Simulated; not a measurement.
# Ba2SmTaO6, r2SCAN +U: a self-consistent calculation at fixed positions

Program: an electronic-structure code (development build), plane waves with its own PAW datasets. The cell is a known structure type with other elements put in, at an estimated volume. It was generated, and needn't be a real material.

## Input

Lengths are in Å, energies in eV and positions fractional. Keys for the starting density, mixing and convergence are left out.

```yaml
crystal:
  lattice:
    - [0.0, 4.299002, 4.299002]
    - [4.299002, 0.0, 4.299002]
    - [4.299002, 4.299002, 0.0]
  symmetry: { detect: false, time_reversal: true }
  atoms:
    - { symbol: Ba, position: [0.25, 0.25, 0.25] }
    - { symbol: Ba, position: [0.75, 0.75, 0.75] }
    - { symbol: Sm, position: [0.5, 0.5, 0.5], spin: 5.0 }
    - { symbol: Ta, position: [0.0, 0.0, 0.0] }
    - { symbol: O, position: [0.763, 0.237, 0.237] }
    - { symbol: O, position: [0.237, 0.763, 0.237] }
    - { symbol: O, position: [0.237, 0.763, 0.763] }
    - { symbol: O, position: [0.763, 0.237, 0.763] }
    - { symbol: O, position: [0.237, 0.237, 0.763] }
    - { symbol: O, position: [0.763, 0.763, 0.237] }
kpoints:
  mp_grid: { grid: [4, 4, 4], shift: [0.0, 0.0, 0.0] }
magnetization:
  spin_polarized: true
scf:
  occupations: { method: gaussian, width: 0.0391 }
hamiltonian:
  pseudopotentials: { kind: paw }
  xc: r2scan
  hubbard:
    sites: [{ species: Sm, l: f, u: 4.1, j: 0.94 }]
    projectors: all-electron-ortho-atomic
basis:
  ecutwfc: 500
```

## Result

- Free energy: -33560.6085 eV per cell, -3356.0609 eV per atom (its zero depends on the PAW datasets)
- Energy extrapolated to zero smearing: -33560.6085 eV per cell
- Valence electrons: 85
- k-points at the start of the run: 36
- Spin: collinear
- Total spin moment of the cell: about 3.0 μB

Electrons near each atom are the smooth valence density's integral over a sphere (radii in Å: Ba 1.40, Sm 1.40, Ta 1.40, O 0.95). The spheres may overlap, only waves up to 11 Å⁻¹ are summed, and the values aren't ionic charges. The spin moments are the program's own, from other spheres that don't overlap.

| Atom | Electrons | Spin moment, μB |
|---|---|---|
| Ba 1 | 7.31 | 0.00 |
| Ba 2 | 7.31 | 0.00 |
| Sm 3 | 13.87 | 2.90 |
| Ta 4 | 11.53 | 0.00 |
| O 5 | 5.73 | 0.00 |
| O 6 | 5.74 | 0.00 |
| O 7 | 5.73 | 0.00 |
| O 8 | 5.74 | 0.00 |
| O 9 | 5.73 | 0.00 |
| O 10 | 5.73 | 0.00 |

Eigenvalues of the Hubbard occupation matrices (spin up; spin down):

- Sm 3 4f: 0.01 0.03 0.03 0.99 0.99 0.99 0.99; 0.01 0.01 0.01 0.02 0.04 0.04 1.00

Long-wave Fourier components of the smooth valence density, as its integral over the cell times exp(-iG·r), in electrons:

| h k l | d, Å | Re | Im |
|---|---|---|---|
| 0 0 1 | 4.964 | 0.04 | 0.00 |
| 0 1 0 | 4.964 | 0.05 | 0.00 |
| 1 0 0 | 4.964 | 0.04 | 0.00 |
| 1 1 1 | 4.964 | 0.05 | 0.00 |
| 0 1 1 | 4.299 | 19.8 | 0.00 |
| 1 0 1 | 4.299 | 19.8 | 0.00 |
| 1 1 0 | 4.299 | 19.8 | 0.00 |
| 0 1 -1 | 3.040 | 13.2 | 0.00 |
| 1 0 -1 | 3.040 | 13.2 | 0.00 |
| 1 1 2 | 3.040 | 13.2 | 0.00 |
| 1 2 1 | 3.040 | 13.2 | 0.00 |
| 1 -1 0 | 3.040 | 13.2 | 0.00 |
| 2 1 1 | 3.040 | 13.2 | 0.00 |
| 0 1 2 | 2.592 | -2.76 | 0.00 |

This state isn't known to be the ground state. An open f shell has many self-consistent states, and a run often ends in a higher one.
